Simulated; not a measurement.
# Mg2In2, r2SCAN: a self-consistent calculation at fixed positions

Program: an electronic-structure code (development build), plane waves with its own PAW datasets. The cell is strained, with displaced atoms. It was generated, and needn't be a real material.

## Input

Lengths are in Å, energies in eV and positions fractional. Keys for the starting density, mixing and convergence are left out.

```yaml
crystal:
  lattice:
    - [4.511895, -0.009235, 0.133279]
    - [-0.009235, 4.734737, 0.072758]
    - [0.127808, 0.069771, 4.372925]
  atoms:
    - { symbol: Mg, position: [0.894194, 0.500677, 0.467051] }
    - { symbol: Mg, position: [0.585585, 0.992962, 0.523078] }
    - { symbol: In, position: [0.015109, 0.994082, 0.075045] }
    - { symbol: In, position: [0.602285, 0.423294, 0.014096] }
kpoints:
  mp_grid: { grid: [4, 4, 4], shift: [0.0, 0.5, 0.0] }
magnetization:
  spin_polarized: false
scf:
  occupations: { method: fermi_dirac, width: 0.0477 }
  lower_state_search: "off"
hamiltonian:
  pseudopotentials: { kind: paw }
  xc: r2scan
basis:
  ecutwfc: 500
```

## Result

- Free energy: -15075.1262 eV per cell, -3768.7815 eV per atom (its zero depends on the PAW datasets)
- Energy extrapolated to zero smearing: -15075.1182 eV per cell
- Valence electrons: 46
- k-points at the start of the run: 32
- Spin: not polarised

Electrons near each atom are the smooth valence density's integral over a sphere (radii in Å: Mg 1.40, In 1.40). The spheres may overlap, only waves up to 11 Å⁻¹ are summed, and the values aren't ionic charges.

| Atom | Electrons |
|---|---|
| Mg 1 | 9.11 |
| Mg 2 | 8.94 |
| In 3 | 11.54 |
| In 4 | 11.64 |

Long-wave Fourier components of the smooth valence density, as the integral over the cell of the density times exp(-iG·r), in electrons:

| h k l | d, Å | Re | Im |
|---|---|---|---|
| 0 1 0 | 4.733 | 1.12 | -3.92 |
| 1 0 0 | 4.506 | 1.33 | 14.4 |
| 0 0 1 | 4.366 | 2.43 | -5.85 |
| 1 -1 0 | 3.272 | -0.20 | -9.03 |
| 0 1 1 | 3.261 | -0.24 | -4.29 |
| 1 1 0 | 3.255 | 4.01 | -2.80 |
| 1 0 1 | 3.232 | 1.80 | -9.21 |
| 0 1 -1 | 3.160 | 0.19 | -3.28 |
| 1 0 -1 | 3.047 | 0.79 | 0.91 |
| 1 1 1 | 2.693 | 22.1 | -4.02 |
| 1 -1 1 | 2.645 | 17.0 | -9.29 |
| 1 -1 -1 | 2.592 | 21.2 | -3.26 |
| 1 1 -1 | 2.533 | 24.0 | 2.69 |
| 0 2 0 | 2.366 | 21.8 | 5.76 |

This state isn't known to be the ground state.
